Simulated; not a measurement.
# Zn2Au2, PBE: a self-consistent calculation at fixed positions

Program: an electronic-structure code (development build), plane waves with its own PAW datasets. The cell is a known structure type with other elements put in, then strained and with its atoms displaced. It was generated, and needn't be a real material.

## Input

Lengths are in Å, energies in eV and positions fractional. Keys for the starting density, mixing and convergence are left out.

```yaml
crystal:
  lattice:
    - [4.346424, -0.004948, -0.065226]
    - [-0.004948, 4.157267, -0.028781]
    - [-0.053231, -0.023488, 3.453194]
  atoms:
    - { symbol: Zn, position: [0.979146, 0.486623, 0.519202] }
    - { symbol: Zn, position: [0.502938, 0.028344, 0.510192] }
    - { symbol: Au, position: [0.996875, 0.007777, 0.987798] }
    - { symbol: Au, position: [0.526155, 0.522445, 0.943095] }
kpoints:
  mp_grid: { grid: [4, 4, 5], shift: [0.5, 0.0, 0.0] }
magnetization:
  spin_polarized: false
scf:
  occupations: { method: fermi_dirac }
  lower_state_search: "off"
hamiltonian:
  pseudopotentials: { kind: paw }
  xc: pbe
basis:
  ecutwfc: 420
```

## Result

- Free energy: -32937.2308 eV per cell, -8234.3077 eV per atom (its zero depends on the PAW datasets)
- Energy extrapolated to zero smearing: -32937.2152 eV per cell
- Valence electrons: 62
- k-points at the start of the run: 40
- Spin: not polarised

Electrons near each atom are the smooth valence density's integral over a sphere (radii in Å: Zn 1.40, Au 1.40). The spheres may overlap, only waves up to 11 Å⁻¹ are summed, and the values aren't ionic charges.

| Atom | Electrons |
|---|---|
| Zn 1 | 11.42 |
| Zn 2 | 11.38 |
| Au 3 | 17.94 |
| Au 4 | 17.97 |

Long-wave Fourier components of the smooth valence density, as its integral over the cell times exp(-iG·r), in electrons:

| h k l | d, Å | Re | Im |
|---|---|---|---|
| 1 0 0 | 4.345 | 0.12 | 4.21 |
| 0 1 0 | 4.157 | 0.01 | -1.22 |
| 0 0 1 | 3.452 | 7.28 | 7.29 |
| 1 -1 0 | 3.008 | 6.70 | -1.21 |
| 1 1 0 | 3.000 | 6.39 | -4.04 |
| 1 0 -1 | 2.744 | 1.68 | 3.14 |
| 0 1 -1 | 2.674 | 1.08 | 6.20 |
| 1 0 1 | 2.663 | 0.12 | -1.75 |
| 0 1 1 | 2.638 | 0.47 | -0.36 |
| 1 1 -1 | 2.300 | 29.2 | -4.86 |
| 1 -1 -1 | 2.280 | 30.4 | -0.52 |
| 1 -1 1 | 2.255 | 30.3 | 4.15 |
| 1 1 1 | 2.230 | 30.2 | -0.30 |
| 2 0 0 | 2.172 | 28.9 | -0.76 |

This state isn't known to be the ground state.
